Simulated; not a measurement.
# GaAsMg2Ni2Sm, r2SCAN: a self-consistent calculation at fixed positions

Program: an electronic-structure code (development build), plane waves with its own PAW datasets. The cell is a stack of two films. It was generated, and needn't be a real material.

## Input

Lengths are in Å, energies in eV and positions fractional. Keys for the starting density, mixing and convergence are left out.

```yaml
crystal:
  lattice:
    - [3.949814, -0.01139, 0.008941]
    - [-0.987019, -3.692952, 0.019637]
    - [0.019394, -0.050945, 8.596431]
  atoms:
    - { symbol: Ga, position: [0.670351, 0.05936, 0.216943] }
    - { symbol: As, position: [0.328188, 0.338181, 0.108869] }
    - { symbol: Mg, position: [0.471211, 0.258255, 0.599975] }
    - { symbol: Mg, position: [0.023495, 0.734213, 0.885941] }
    - { symbol: Ni, position: [0.458951, 0.727824, 0.724998] }
    - { symbol: Ni, position: [0.941793, 0.278877, 0.743142] }
    - { symbol: Sm, position: [0.006254, 0.736808, 0.476505] }
kpoints:
  mp_grid: { grid: [5, 5, 2], shift: [0.5, 0.5, 0.0] }
magnetization:
  spin_polarized: true
scf:
  occupations: { method: fermi_dirac }
hamiltonian:
  pseudopotentials: { kind: paw }
  xc: r2scan
basis:
  ecutwfc: 500
```

## Result

- Free energy: -32452.8874 eV per cell, -4636.1268 eV per atom (its zero depends on the PAW datasets)
- Energy extrapolated to zero smearing: -32452.8076 eV per cell
- Valence electrons: 100
- k-points at the start of the run: 26
- Spin: collinear
- Total spin moment of the cell: about 6.0 μB

Electrons near each atom are the smooth valence density's integral over a sphere (radii in Å: Ga 1.40, As 1.40, Mg 1.40, Ni 1.38, Sm 1.40). The spheres may overlap, only waves up to 11 Å⁻¹ are summed, and the values aren't ionic charges. The spin moments are the program's own, from other spheres that don't overlap.

| Atom | Electrons | Spin moment, μB |
|---|---|---|
| Ga 1 | 12.23 | 0.00 |
| As 2 | 14.23 | -0.01 |
| Mg 3 | 9.97 | 0.02 |
| Mg 4 | 9.46 | 0.00 |
| Ni 5 | 18.07 | -0.01 |
| Ni 6 | 18.03 | 0.00 |
| Sm 7 | 13.92 | 5.51 |

Long-wave Fourier components of the smooth valence density, as its integral over the cell times exp(-iG·r), in electrons:

| h k l | d, Å | Re | Im |
|---|---|---|---|
| 0 0 1 | 8.596 | -4.94 | 23.1 |
| 0 0 2 | 4.298 | -23.2 | -18.9 |
| 1 0 0 | 3.819 | -0.27 | -2.70 |
| 0 1 0 | 3.696 | -3.40 | -2.97 |
| 1 0 1 | 3.499 | 0.66 | 1.85 |
| 1 0 -1 | 3.480 | -3.79 | -11.5 |
| 0 1 1 | 3.410 | -9.99 | -18.0 |
| 0 1 -1 | 3.381 | 6.65 | 2.96 |
| 1 -1 0 | 3.077 | -6.94 | 9.40 |
| 1 -1 -1 | 2.901 | 16.6 | 15.9 |
| 1 -1 1 | 2.894 | -6.15 | -0.49 |
| 0 0 3 | 2.865 | -10.9 | -17.8 |
| 1 0 2 | 2.865 | 3.38 | 13.6 |
| 1 0 -2 | 2.844 | 15.6 | -35.9 |

This state isn't known to be the ground state. An open f shell has many self-consistent states, and a run often ends in a higher one.
